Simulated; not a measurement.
# ZrCo3B2, PBE: a self-consistent calculation at fixed positions

Program: an electronic-structure code (development build), plane waves with its own PAW datasets. The cell is strained, with displaced atoms. It was generated, and needn't be a real material.

## Input

Lengths are in Å, energies in eV and positions fractional. Keys for the starting density, mixing and convergence are left out.

```yaml
crystal:
  lattice:
    - [2.400773, 4.264062, 0.01019]
    - [-2.488119, 4.314491, -0.015926]
    - [0.016342, -0.002072, 3.03666]
  atoms:
    - { symbol: Zr, position: [0.031366, 0.012443, 0.051902] }
    - { symbol: Co, position: [0.487255, 0.521674, 0.533479] }
    - { symbol: Co, position: [0.440559, 0.033998, 0.528708] }
    - { symbol: Co, position: [0.994035, 0.487216, 0.488591] }
    - { symbol: B, position: [0.361442, 0.294803, 0.965648] }
    - { symbol: B, position: [0.632195, 0.741248, 0.963938] }
kpoints:
  mp_grid: { grid: [4, 4, 6], shift: [0.0, 0.0, 0.0] }
magnetization:
  spin_polarized: false
scf:
  occupations: { method: fermi_dirac }
  lower_state_search: "off"
hamiltonian:
  pseudopotentials: { kind: paw }
  xc: pbe
basis:
  ecutwfc: 420
```

## Result

- Free energy: -19875.7478 eV per cell, -3312.6246 eV per atom (its zero depends on the PAW datasets)
- Energy extrapolated to zero smearing: -19875.6939 eV per cell
- Valence electrons: 69
- k-points at the start of the run: 52
- Spin: not polarised

Electrons near each atom are the smooth valence density's integral over a sphere (radii in Å: Zr 1.40, Co 1.39, B 1.15). The spheres may overlap, only waves up to 11 Å⁻¹ are summed, and the values aren't ionic charges.

| Atom | Electrons |
|---|---|
| Zr 1 | 10.21 |
| Co 2 | 17.28 |
| Co 3 | 18.15 |
| Co 4 | 17.33 |
| B 5 | 3.35 |
| B 6 | 3.15 |

Long-wave Fourier components of the smooth valence density, as its integral over the cell times exp(-iG·r), in electrons:

| h k l | d, Å | Re | Im |
|---|---|---|---|
| 1 1 0 | 4.289 | -8.95 | -6.89 |
| 0 1 0 | 4.285 | -7.18 | -2.86 |
| 1 0 0 | 4.210 | -8.13 | -7.60 |
| 0 0 1 | 3.037 | -29.2 | 2.82 |
| 1 2 0 | 2.490 | -5.46 | 3.06 |
| 0 1 -1 | 2.489 | 15.4 | 2.54 |
| 1 1 -1 | 2.480 | 14.2 | 3.22 |
| 1 1 1 | 2.477 | 14.0 | 2.09 |
| 1 0 1 | 2.473 | 13.7 | -3.20 |
| 0 1 1 | 2.466 | 15.1 | 0.40 |
| 1 0 -1 | 2.453 | 12.3 | 10.4 |
| 2 1 0 | 2.446 | -6.81 | 1.48 |
| 1 -1 0 | 2.444 | -3.63 | -3.68 |
| 2 2 0 | 2.144 | 32.3 | 2.56 |

This state isn't known to be the ground state.
